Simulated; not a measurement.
# H4Cl4O6Mo2, a composed functional: a self-consistent calculation at fixed positions

Program: an electronic-structure code (development build), plane waves with its own PAW datasets. The cell is strained, with displaced atoms. It was generated, and needn't be a real material.

## Input

Lengths are in Å, energies in eV and positions fractional. Keys for the starting density, mixing and convergence are left out.

```yaml
crystal:
  lattice:
    - [9.245583, -0.084435, -0.008217]
    - [-0.035585, 4.008623, -0.003611]
    - [-0.006154, -0.006417, 7.109231]
  atoms:
    - { symbol: H, position: [0.122502, 0.236034, 0.013156] }
    - { symbol: H, position: [0.369188, 0.769596, 0.520695] }
    - { symbol: H, position: [0.891245, 0.213701, 0.025524] }
    - { symbol: H, position: [0.610757, 0.766556, 0.529797] }
    - { symbol: Cl, position: [0.250882, 0.208029, 0.191277] }
    - { symbol: Cl, position: [0.259709, 0.785805, 0.669704] }
    - { symbol: Cl, position: [0.743294, 0.22968, 0.214166] }
    - { symbol: Cl, position: [0.765507, 0.780605, 0.694894] }
    - { symbol: O, position: [0.014142, 0.784285, 0.194806] }
    - { symbol: O, position: [0.52103, 0.2149, 0.719785] }
    - { symbol: O, position: [0.00634, 0.250306, 0.492524] }
    - { symbol: O, position: [0.498141, 0.694465, 0.979685] }
    - { symbol: O, position: [0.014401, 0.271005, 0.923237] }
    - { symbol: O, position: [0.511514, 0.757733, 0.414675] }
    - { symbol: Mo, position: [0.983464, 0.33938, 0.260891] }
    - { symbol: Mo, position: [0.491482, 0.665281, 0.761077] }
kpoints:
  mp_grid: { grid: [2, 5, 3], shift: [0.5, 0.0, 0.0] }
magnetization:
  spin_polarized: false
scf:
  occupations: { method: methfessel_paxton, width: 0.1053 }
  lower_state_search: "off"
hamiltonian:
  pseudopotentials: { kind: paw }
  xc: { exchange: { pbe: 0.59, b88: 0.41 }, correlation: pbesol }
basis:
  ecutwfc: 420
```

## Result

- Free energy: -17752.3161 eV per cell, -1109.5198 eV per atom (its zero depends on the PAW datasets)
- Energy extrapolated to zero smearing: -17752.3161 eV per cell
- Valence electrons: 96
- k-points at the start of the run: 15
- Spin: not polarised

Electrons near each atom are the smooth valence density's integral over a sphere (radii in Å: H 0.66, Cl 1.28, O 0.95, Mo 1.40). The spheres may overlap, only waves up to 11 Å⁻¹ are summed, and the values aren't ionic charges.

| Atom | Electrons |
|---|---|
| H 1 | 0.71 |
| H 2 | 0.65 |
| H 3 | 0.58 |
| H 4 | 0.69 |
| Cl 5 | 6.18 |
| Cl 6 | 6.33 |
| Cl 7 | 6.19 |
| Cl 8 | 6.13 |
| O 9 | 5.60 |
| O 10 | 5.62 |
| O 11 | 5.65 |
| O 12 | 5.89 |
| O 13 | 5.56 |
| O 14 | 5.52 |
| Mo 15 | 13.42 |
| Mo 16 | 14.02 |

Long-wave Fourier components of the smooth valence density, as its integral over the cell times exp(-iG·r), in electrons:

| h k l | d, Å | Re | Im |
|---|---|---|---|
| 1 0 0 | 9.245 | -0.06 | 0.38 |
| 0 0 1 | 7.109 | -0.54 | -0.13 |
| 1 0 -1 | 5.640 | 1.84 | 27.1 |
| 1 0 1 | 5.631 | 3.17 | -29.3 |
| 2 0 0 | 4.622 | 31.5 | 0.14 |
| 0 1 0 | 4.008 | -5.74 | -0.13 |
| 2 0 -1 | 3.878 | 2.12 | -1.41 |
| 2 0 1 | 3.872 | 1.75 | 0.49 |
| 1 -1 0 | 3.702 | -0.74 | 25.7 |
| 1 1 0 | 3.653 | 1.89 | -27.1 |
| 0 0 2 | 3.555 | -21.0 | -4.13 |
| 0 1 -1 | 3.494 | 14.7 | -3.32 |
| 0 1 1 | 3.489 | -19.5 | -3.96 |
| 1 0 -2 | 3.320 | 3.06 | -0.43 |

This state isn't known to be the ground state.
